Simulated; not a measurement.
# I2NC5H3, PBE with spin-orbit coupling: a self-consistent calculation at fixed positions

Program: an electronic-structure code (development build), plane waves with its own PAW datasets. The cell is strained, with displaced atoms. It was generated, and needn't be a real material.

## Input

Lengths are in Å, energies in eV and positions fractional. Keys for the starting density, mixing and convergence are left out.

```yaml
crystal:
  lattice:
    - [-3.476746, -0.002748, 3.087098]
    - [3.4705, 0.020337, 3.080239]
    - [0.025735, 8.651451, 3.107815]
  atoms:
    - { symbol: I, position: [0.022978, 0.046021, 0.660751] }
    - { symbol: I, position: [0.686543, 0.698537, 0.338784] }
    - { symbol: "N", position: [0.786491, 0.800398, 0.996503] }
    - { symbol: C, position: [0.751532, 0.745825, 0.874509] }
    - { symbol: C, position: [0.613218, 0.610878, 0.132349] }
    - { symbol: C, position: [0.50843, 0.509401, 0.862097] }
    - { symbol: C, position: [0.377841, 0.372754, 0.138133] }
    - { symbol: H, position: [0.500037, 0.486787, 0.749237] }
    - { symbol: H, position: [0.241473, 0.234088, 0.250548] }
    - { symbol: C, position: [0.353928, 0.350375, 0.997618] }
    - { symbol: H, position: [0.162249, 0.172386, 0.005037] }
kpoints:
  mp_grid: { grid: [4, 4, 2], shift: [0.5, 0.5, 0.5] }
magnetization:
  noncollinear: true
  spin_orbit: true
scf:
  occupations: { method: fermi_dirac }
hamiltonian:
  pseudopotentials: { kind: paw_fr }
  xc: pbe
basis:
  ecutwfc: 420
```

## Result

- Free energy: -16715.7368 eV per cell, -1519.6124 eV per atom (its zero depends on the PAW datasets)
- Energy extrapolated to zero smearing: -16715.7368 eV per cell
- Valence electrons: 62
- k-points at the start of the run: 16
- Spin: spinor wavefunctions, with every site's spin moment under 0.01 μB

Electrons near each atom are the smooth valence density's integral over a sphere (radii in Å: I 1.40, N 1.02, C 1.06, H 0.66). The spheres may overlap, only waves up to 11 Å⁻¹ are summed, and the values aren't ionic charges.

| Atom | Electrons |
|---|---|
| I 1 | 15.14 |
| I 2 | 15.14 |
| N 3 | 5.61 |
| C 4 | 4.69 |
| C 5 | 4.48 |
| C 6 | 4.71 |
| C 7 | 4.69 |
| H 8 | 0.88 |
| H 9 | 0.86 |
| C 10 | 4.96 |
| H 11 | 0.83 |

Long-wave Fourier components of the smooth valence density, as its integral over the cell times exp(-iG·r), in electrons:

| h k l | d, Å | Re | Im |
|---|---|---|---|
| 0 0 1 | 8.642 | 2.60 | 0.01 |
| 0 1 1 | 4.462 | 0.74 | 12.5 |
| 1 0 0 | 4.461 | -0.95 | 13.2 |
| 1 0 1 | 4.460 | -1.14 | 13.1 |
| 0 1 0 | 4.442 | -0.08 | 11.4 |
| 0 0 2 | 4.321 | -6.21 | 0.19 |
| 0 1 2 | 3.614 | -17.8 | -14.1 |
| 1 0 -1 | 3.603 | -16.1 | -15.8 |
| 1 0 2 | 3.602 | -16.0 | -15.5 |
| 0 1 -1 | 3.583 | -17.6 | -14.1 |
| 1 -1 0 | 3.474 | 41.1 | 2.49 |
| 1 -1 -1 | 3.230 | 2.74 | -1.00 |
| 1 -1 1 | 3.216 | 1.44 | -1.10 |
| 1 1 1 | 3.084 | -6.52 | 24.9 |

This state isn't known to be the ground state.
